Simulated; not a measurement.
# Ru3B2Tb, PBE: a self-consistent calculation at fixed positions

Program: an electronic-structure code (development build), plane waves with its own PAW datasets. The cell is a known structure type with other elements put in, at an estimated volume. It was generated, and needn't be a real material.

## Input

Lengths are in Å, energies in eV and positions fractional. Keys for the starting density, mixing and convergence are left out.

```yaml
crystal:
  lattice:
    - [5.48964669, 0.0, 0.0]
    - [-2.74482385, 4.75417554, 0.0]
    - [0.0, 0.0, 3.04870015]
  atoms:
    - { symbol: Ru, position: [0.5, 0.0, 0.5], spin: 2.0 }
    - { symbol: Ru, position: [0.5, 0.5, 0.5], spin: -2.0 }
    - { symbol: Ru, position: [0.0, 0.5, 0.5], spin: 2.0 }
    - { symbol: B, position: [0.3333, 0.6667, 0.0] }
    - { symbol: B, position: [0.6666, 0.3333, 0.0] }
    - { symbol: Tb, position: [0.0, 0.0, 0.0], spin: -6.0 }
kpoints:
  mp_grid: { grid: [4, 4, 6], shift: [0.0, 0.0, 0.0] }
magnetization:
  spin_polarized: true
scf:
  occupations: { method: tetrahedron }
hamiltonian:
  pseudopotentials: { kind: paw }
  xc: pbe
basis:
  ecutwfc: 420
```

## Result

- Free energy: -27894.3764 eV per cell, -4649.0627 eV per atom (its zero depends on the PAW datasets)
- Valence electrons: 73
- k-points at the start of the run: 40
- Spin: collinear
- Total spin moment of the cell: about -5.9 μB

Electrons near each atom are the smooth valence density's integral over a sphere (radii in Å: Ru 1.40, B 1.15, Tb 1.40). The spheres may overlap, only waves up to 11 Å⁻¹ are summed, and the values aren't ionic charges. The spin moments are the program's own, from other spheres that don't overlap.

| Atom | Electrons | Spin moment, μB |
|---|---|---|
| Ru 1 | 15.50 | 0.02 |
| Ru 2 | 15.50 | 0.02 |
| Ru 3 | 15.50 | 0.02 |
| B 4 | 3.13 | 0.01 |
| B 5 | 3.13 | 0.01 |
| Tb 6 | 16.82 | -5.95 |

Long-wave Fourier components of the smooth valence density, as its integral over the cell times exp(-iG·r), in electrons:

| h k l | d, Å | Re | Im |
|---|---|---|---|
| 0 1 0 | 4.754 | -0.04 | 0.00 |
| 1 -1 0 | 4.754 | -0.04 | 0.00 |
| 1 0 0 | 4.754 | -0.04 | 0.00 |
| 0 0 1 | 3.049 | -14.9 | 0.00 |
| 1 -2 0 | 2.745 | 4.02 | 0.00 |
| 1 1 0 | 2.745 | 4.02 | 0.00 |
| 2 -1 0 | 2.745 | 4.02 | 0.00 |
| 0 1 1 | 2.566 | 17.2 | 0.00 |
| 0 1 -1 | 2.566 | 17.2 | 0.00 |
| 1 -1 1 | 2.566 | 17.2 | 0.00 |
| 1 -1 -1 | 2.566 | 17.2 | 0.00 |
| 1 0 1 | 2.566 | 17.2 | 0.00 |
| 1 0 -1 | 2.566 | 17.2 | 0.00 |
| 0 2 0 | 2.377 | 30.7 | 0.00 |

This state isn't known to be the ground state. An open f shell has many self-consistent states, and a run often ends in a higher one.
